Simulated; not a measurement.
# F11Hf2VNa, RPBE +U: a self-consistent calculation at fixed positions

Program: an electronic-structure code (development build), plane waves with its own PAW datasets. The cell is strained, with displaced atoms. It was generated, and needn't be a real material.

## Input

Lengths are in Å, energies in eV and positions fractional. Keys for the starting density, mixing and convergence are left out.

```yaml
crystal:
  lattice:
    - [4.45122, 3.338516, 0.012917]
    - [4.470704, -3.364763, -0.037505]
    - [3.353698, -0.061637, -6.884974]
  atoms:
    - { symbol: F, position: [0.255624, 0.275768, 0.888668] }
    - { symbol: F, position: [0.73067, 0.733365, 0.100049] }
    - { symbol: Hf, position: [0.528173, 0.498454, 0.77371] }
    - { symbol: Hf, position: [0.493435, 0.506494, 0.234395] }
    - { symbol: V, position: [0.015067, 0.992992, 0.490176] }
    - { symbol: F, position: [0.496063, 0.495235, 0.510186] }
    - { symbol: F, position: [0.22544, 0.799866, 0.690756] }
    - { symbol: F, position: [0.20076, 0.779223, 0.306382] }
    - { symbol: F, position: [0.761549, 0.200008, 0.311688] }
    - { symbol: F, position: [0.806322, 0.212473, 0.684098] }
    - { symbol: F, position: [0.334901, 0.668082, 0.006053] }
    - { symbol: F, position: [0.625725, 0.328032, 0.017023] }
    - { symbol: Na, position: [0.002894, 0.015715, 0.995208] }
    - { symbol: F, position: [0.243383, 0.265724, 0.350451] }
    - { symbol: F, position: [0.744734, 0.74669, 0.647521] }
kpoints:
  mp_grid: { grid: [4, 4, 3], shift: [0.0, 0.0, 0.0] }
magnetization:
  spin_polarized: false
scf:
  occupations: { method: fermi_dirac }
  lower_state_search: "off"
hamiltonian:
  pseudopotentials: { kind: paw }
  xc: rpbe
  hubbard:
    projectors: all-electron-ortho-atomic
    sites: [{ species: V, l: d, u: 3.76, j: 0.9 }]
basis:
  ecutwfc: 420
```

## Result

- Free energy: -44803.1902 eV per cell, -2986.8793 eV per atom (its zero depends on the PAW datasets)
- Energy extrapolated to zero smearing: -44803.0838 eV per cell
- Valence electrons: 151
- k-points at the start of the run: 26
- Spin: not polarised

Electrons near each atom are the smooth valence density's integral over a sphere (radii in Å: F 0.96, Hf 1.40, V 1.40, Na 1.40). The spheres may overlap, only waves up to 11 Å⁻¹ are summed, and the values aren't ionic charges.

| Atom | Electrons |
|---|---|
| F 1 | 6.78 |
| F 2 | 6.82 |
| Hf 3 | 24.72 |
| Hf 4 | 24.89 |
| V 5 | 12.28 |
| F 6 | 6.80 |
| F 7 | 6.77 |
| F 8 | 6.82 |
| F 9 | 6.79 |
| F 10 | 6.78 |
| F 11 | 6.83 |
| F 12 | 6.87 |
| Na 13 | 8.43 |
| F 14 | 6.81 |
| F 15 | 6.84 |

Eigenvalues of the Hubbard occupation matrices (for one spin):

- V 5 3d: 0.04 0.09 0.10 0.69 0.82

Long-wave Fourier components of the smooth valence density, as its integral over the cell times exp(-iG·r), in electrons:

| h k l | d, Å | Re | Im |
|---|---|---|---|
| 0 0 1 | 6.875 | 1.67 | -0.92 |
| 1 0 0 | 5.144 | -34.5 | 0.42 |
| 0 1 0 | 5.137 | -33.8 | 0.21 |
| 0 1 1 | 4.856 | -12.6 | -0.17 |
| 1 0 1 | 4.789 | -18.3 | 1.08 |
| 1 1 1 | 4.406 | 3.13 | -1.55 |
| 1 1 0 | 4.005 | 74.9 | -2.27 |
| 1 0 -1 | 3.669 | -5.34 | -0.67 |
| 0 1 -1 | 3.635 | -8.48 | -0.51 |
| 1 1 2 | 3.471 | -23.3 | 3.15 |
| 0 0 2 | 3.438 | -20.4 | 0.75 |
| 1 -1 0 | 3.351 | 56.1 | -1.35 |
| 0 1 2 | 3.348 | 57.1 | -0.47 |
| 1 0 2 | 3.302 | 55.6 | -1.04 |

A later search on this cell and these settings reached a state 2.2 meV per atom lower, so the state above isn't the ground state.
